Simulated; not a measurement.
# I4S4, a composed functional: a self-consistent calculation at fixed positions

Program: an electronic-structure code (development build), plane waves with its own PAW datasets. The cell is disordered. It was generated, and needn't be a real material.

## Input

Lengths are in Å, energies in eV and positions fractional. Keys for the starting density, mixing and convergence are left out.

```yaml
crystal:
  lattice:
    - [6.336238, 0.821092, 0.346168]
    - [-0.230147, 6.517126, 1.045674]
    - [-1.686789, -0.642778, 8.096249]
  atoms:
    - { symbol: I, position: [0.238823, 0.072288, 0.060046] }
    - { symbol: I, position: [0.577063, 0.47845, 0.183034] }
    - { symbol: I, position: [0.725982, 0.883223, 0.896039] }
    - { symbol: I, position: [0.379048, 0.229171, 0.549259] }
    - { symbol: S, position: [0.234337, 0.60762, 0.801895] }
    - { symbol: S, position: [0.260791, 0.753635, 0.42185] }
    - { symbol: S, position: [0.787973, 0.732255, 0.511514] }
    - { symbol: S, position: [0.807285, 0.383333, 0.815274] }
kpoints:
  mp_grid: { grid: [3, 3, 3], shift: [0.5, 0.0, 0.0] }
magnetization:
  spin_polarized: false
scf:
  occupations: { method: cold, width: 0.0468 }
  lower_state_search: "off"
hamiltonian:
  pseudopotentials: { kind: paw }
  xc:
    exchange: { pbe: { weight: 1.0, kappa: 0.701, mu: 0.1535 } }
    correlation: pbesol
basis:
  ecutwfc: 420
```

## Result

- Free energy: -33392.9641 eV per cell, -4174.1205 eV per atom (its zero depends on the PAW datasets)
- Energy extrapolated to zero smearing: -33392.9643 eV per cell
- Valence electrons: 92
- k-points at the start of the run: 14
- Spin: not polarised

Electrons near each atom are the smooth valence density's integral over a sphere (radii in Å: I 1.40, S 1.32). The spheres may overlap, only waves up to 11 Å⁻¹ are summed, and the values aren't ionic charges.

| Atom | Electrons |
|---|---|
| I 1 | 14.84 |
| I 2 | 14.82 |
| I 3 | 14.80 |
| I 4 | 14.82 |
| S 5 | 4.68 |
| S 6 | 4.67 |
| S 7 | 4.68 |
| S 8 | 4.68 |

Long-wave Fourier components of the smooth valence density, as its integral over the cell times exp(-iG·r), in electrons:

| h k l | d, Å | Re | Im |
|---|---|---|---|
| 0 0 1 | 8.147 | 12.2 | 2.04 |
| 0 1 0 | 6.536 | 3.63 | -3.69 |
| 1 0 0 | 6.275 | -21.8 | -3.88 |
| 1 0 -1 | 5.434 | 10.6 | 0.95 |
| 0 1 1 | 5.375 | 6.95 | 13.9 |
| 0 1 -1 | 4.860 | 13.6 | -2.81 |
| 1 1 0 | 4.814 | -9.40 | -0.39 |
| 1 0 1 | 4.610 | -2.65 | 17.2 |
| 1 -1 0 | 4.285 | 24.9 | -18.3 |
| 1 1 -1 | 4.245 | 19.3 | 2.38 |
| 1 -1 -1 | 4.114 | 20.7 | 14.8 |
| 0 0 2 | 4.073 | 14.4 | -5.58 |
| 1 1 1 | 4.051 | -11.6 | -30.7 |
| 1 0 -2 | 3.715 | 16.6 | -25.0 |

This state isn't known to be the ground state.
